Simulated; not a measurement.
# SeO2Gd2Fe3Al3, r2SCAN: a self-consistent calculation at fixed positions

Program: an electronic-structure code (development build), plane waves with its own PAW datasets. The cell is a stack of two films. It was generated, and needn't be a real material.

## Input

Lengths are in Å, energies in eV and positions fractional. Keys for the starting density, mixing and convergence are left out.

```yaml
crystal:
  lattice:
    - [3.360633, -0.051692, -0.032721]
    - [-0.902513, -3.721039, -0.004443]
    - [-0.13105, 0.050136, 13.155948]
  atoms:
    - { symbol: Se, position: [0.676083, 0.370259, 0.436757] }
    - { symbol: O, position: [0.467825, 0.713301, 0.255792] }
    - { symbol: O, position: [0.010961, 0.035463, 0.120452] }
    - { symbol: Gd, position: [0.427226, 0.8017, 0.065478] }
    - { symbol: Gd, position: [0.07214, 0.061547, 0.297698] }
    - { symbol: Fe, position: [0.749554, 0.184175, 0.608783] }
    - { symbol: Fe, position: [0.835328, 0.75074, 0.746907] }
    - { symbol: Fe, position: [0.83345, 0.161925, 0.911556] }
    - { symbol: Al, position: [0.219799, 0.654258, 0.577978] }
    - { symbol: Al, position: [0.236573, 0.192632, 0.732299] }
    - { symbol: Al, position: [0.241925, 0.684673, 0.881639] }
kpoints:
  mp_grid: { grid: [6, 5, 2], shift: [0.0, 0.5, 0.0] }
magnetization:
  spin_polarized: false
scf:
  occupations: { method: fermi_dirac }
  lower_state_search: standard
hamiltonian:
  pseudopotentials: { kind: paw }
  xc: r2scan
basis:
  ecutwfc: 500
```

## Result

- Free energy: -40370.9252 eV per cell, -3670.0841 eV per atom (its zero depends on the PAW datasets)
- Energy extrapolated to zero smearing: -40370.6549 eV per cell
- Valence electrons: 121
- k-points at the start of the run: 32
- Spin: not polarised

Electrons near each atom are the smooth valence density's integral over a sphere (radii in Å: Se 1.40, O 0.95, Gd 1.40, Fe 1.40, Al 1.40). The spheres may overlap, only waves up to 11 Å⁻¹ are summed, and the values aren't ionic charges.

| Atom | Electrons |
|---|---|
| Se 1 | 15.29 |
| O 2 | 5.71 |
| O 3 | 5.82 |
| Gd 4 | 16.38 |
| Gd 5 | 16.04 |
| Fe 6 | 16.21 |
| Fe 7 | 16.18 |
| Fe 8 | 15.78 |
| Al 9 | 2.37 |
| Al 10 | 3.17 |
| Al 11 | 2.79 |

Long-wave Fourier components of the smooth valence density, as its integral over the cell times exp(-iG·r), in electrons:

| h k l | d, Å | Re | Im |
|---|---|---|---|
| 0 0 1 | 13.154 | 0.62 | 0.25 |
| 0 0 2 | 6.577 | -3.46 | 0.65 |
| 0 0 3 | 4.385 | 12.7 | -2.14 |
| 0 1 0 | 3.734 | 22.1 | -7.02 |
| 0 1 -1 | 3.599 | 12.1 | 23.4 |
| 0 1 1 | 3.586 | 14.6 | 14.3 |
| 0 0 4 | 3.288 | -3.83 | -5.81 |
| 1 0 0 | 3.278 | 7.44 | 29.7 |
| 0 1 -2 | 3.257 | -20.5 | -11.4 |
| 0 1 2 | 3.238 | 6.13 | -23.7 |
| 1 0 -1 | 3.196 | 26.7 | -20.6 |
| 1 0 1 | 3.165 | -24.4 | -5.89 |
| 1 0 -2 | 2.958 | -11.0 | -3.31 |
| 1 0 2 | 2.909 | -21.2 | 13.8 |

This state isn't known to be the ground state.
